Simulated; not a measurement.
# Se4Cm2, PBE: a self-consistent calculation at fixed positions

Program: an electronic-structure code (development build), plane waves with its own PAW datasets. The cell is disordered. It was generated, and needn't be a real material.

## Input

Lengths are in Å, energies in eV and positions fractional. Keys for the starting density, mixing and convergence are left out.

```yaml
crystal:
  lattice:
    - [5.918357, 0.481987, 0.238899]
    - [0.841521, 4.88878, -0.960101]
    - [0.32244, -1.338947, 5.295363]
  atoms:
    - { symbol: Se, position: [0.94325, 0.694001, 0.808648] }
    - { symbol: Se, position: [0.252847, 0.352174, 0.044455] }
    - { symbol: Se, position: [0.712762, 0.99829, 0.506955] }
    - { symbol: Se, position: [0.196494, 0.116279, 0.48619] }
    - { symbol: Cm, position: [0.452759, 0.673125, 0.72529] }
    - { symbol: Cm, position: [0.74571, 0.372671, 0.086731] }
kpoints:
  mp_grid: { grid: [3, 4, 4], shift: [0.5, 0.0, 0.5] }
magnetization:
  spin_polarized: false
scf:
  occupations: { method: fermi_dirac }
  lower_state_search: "off"
hamiltonian:
  pseudopotentials: { kind: paw }
  xc: pbe
basis:
  ecutwfc: 420
```

## Result

- Free energy: -54260.9874 eV per cell, -9043.4979 eV per atom (its zero depends on the PAW datasets)
- Energy extrapolated to zero smearing: -54260.4019 eV per cell
- Valence electrons: 100
- k-points at the start of the run: 24
- Spin: not polarised

Electrons near each atom are the smooth valence density's integral over a sphere (radii in Å: Se 1.40, Cm 1.40). The spheres may overlap, only waves up to 11 Å⁻¹ are summed, and the values aren't ionic charges.

| Atom | Electrons |
|---|---|
| Se 1 | 15.03 |
| Se 2 | 14.97 |
| Se 3 | 14.97 |
| Se 4 | 14.82 |
| Cm 5 | 15.52 |
| Cm 6 | 15.50 |

Long-wave Fourier components of the smooth valence density, as its integral over the cell times exp(-iG·r), in electrons:

| h k l | d, Å | Re | Im |
|---|---|---|---|
| 1 0 0 | 5.660 | -0.03 | 1.55 |
| 0 0 1 | 4.890 | 0.48 | 14.8 |
| 0 1 0 | 4.401 | -4.55 | -4.59 |
| 0 1 -1 | 4.374 | -7.55 | -3.27 |
| 1 0 1 | 4.125 | 5.15 | -0.77 |
| 1 1 0 | 4.113 | -8.57 | 0.98 |
| 1 1 -1 | 3.675 | 5.44 | 5.34 |
| 1 0 -1 | 3.384 | 3.84 | -0.14 |
| 1 -1 1 | 3.280 | -7.43 | -9.21 |
| 1 -1 0 | 3.063 | 11.2 | 3.29 |
| 2 0 0 | 2.830 | -21.6 | 0.49 |
| 1 1 1 | 2.797 | -2.85 | 3.33 |
| 2 1 0 | 2.784 | -24.0 | 19.8 |
| 0 1 1 | 2.725 | -51.9 | -6.96 |

This state isn't known to be the ground state.
